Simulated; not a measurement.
# Co2B2La, PBE: a self-consistent calculation at fixed positions

Program: an electronic-structure code (development build), plane waves with its own PAW datasets. The cell is a slab in vacuum. It was generated, and needn't be a real material.

## Input

Lengths are in Å, energies in eV and positions fractional. Keys for the starting density, mixing and convergence are left out.

```yaml
crystal:
  lattice:
    - [5.274016, 0.0, 0.0]
    - [1.171495, 3.339318, 0.0]
    - [0.0, 0.0, 14.382843]
  atoms:
    - { symbol: Co, position: [0.681272, 0.659593, 0.173147] }
    - { symbol: Co, position: [0.551505, 0.234192, 0.058781] }
    - { symbol: B, position: [0.466878, 0.268798, 0.200575] }
    - { symbol: B, position: [0.790442, 0.604395, 0.02371] }
    - { symbol: La, position: [0.133019, 0.943929, 0.116317] }
kpoints:
  mp_grid: { grid: [4, 5, 1], shift: [0.5, 0.0, 0.0] }
magnetization:
  spin_polarized: false
scf:
  occupations: { method: fermi_dirac }
  lower_state_search: "off"
hamiltonian:
  pseudopotentials: { kind: paw }
  xc: pbe
basis:
  ecutwfc: 420
```

## Result

- Free energy: -16809.8122 eV per cell, -3361.9624 eV per atom (its zero depends on the PAW datasets)
- Energy extrapolated to zero smearing: -16809.7168 eV per cell
- Valence electrons: 51
- k-points at the start of the run: 10
- Spin: not polarised

Electrons near each atom are the smooth valence density's integral over a sphere (radii in Å: Co 1.39, B 1.15, La 1.40). The spheres may overlap, only waves up to 11 Å⁻¹ are summed, and the values aren't ionic charges.

| Atom | Electrons |
|---|---|
| Co 1 | 16.84 |
| Co 2 | 16.83 |
| B 3 | 2.63 |
| B 4 | 2.47 |
| La 5 | 8.35 |

Long-wave Fourier components of the smooth valence density, as its integral over the cell times exp(-iG·r), in electrons:

| h k l | d, Å | Re | Im |
|---|---|---|---|
| 0 0 1 | 14.383 | 34.9 | -31.0 |
| 0 0 2 | 7.191 | 4.07 | -35.1 |
| 1 0 0 | 4.977 | -17.4 | 14.8 |
| 0 0 3 | 4.794 | -12.2 | -17.1 |
| 1 0 1 | 4.703 | -2.59 | 18.4 |
| 1 0 -1 | 4.703 | -22.7 | -0.71 |
| 1 0 2 | 4.092 | 5.54 | 8.72 |
| 1 0 -2 | 4.092 | -13.6 | -13.3 |
| 0 0 4 | 3.596 | -7.11 | -1.38 |
| 1 0 3 | 3.453 | 0.03 | 0.54 |
| 1 0 -3 | 3.453 | -0.57 | -13.2 |
| 0 1 0 | 3.339 | -2.82 | -1.02 |
| 1 1 0 | 3.329 | -1.40 | 0.20 |
| 0 1 1 | 3.253 | 4.63 | -2.13 |

This state isn't known to be the ground state.
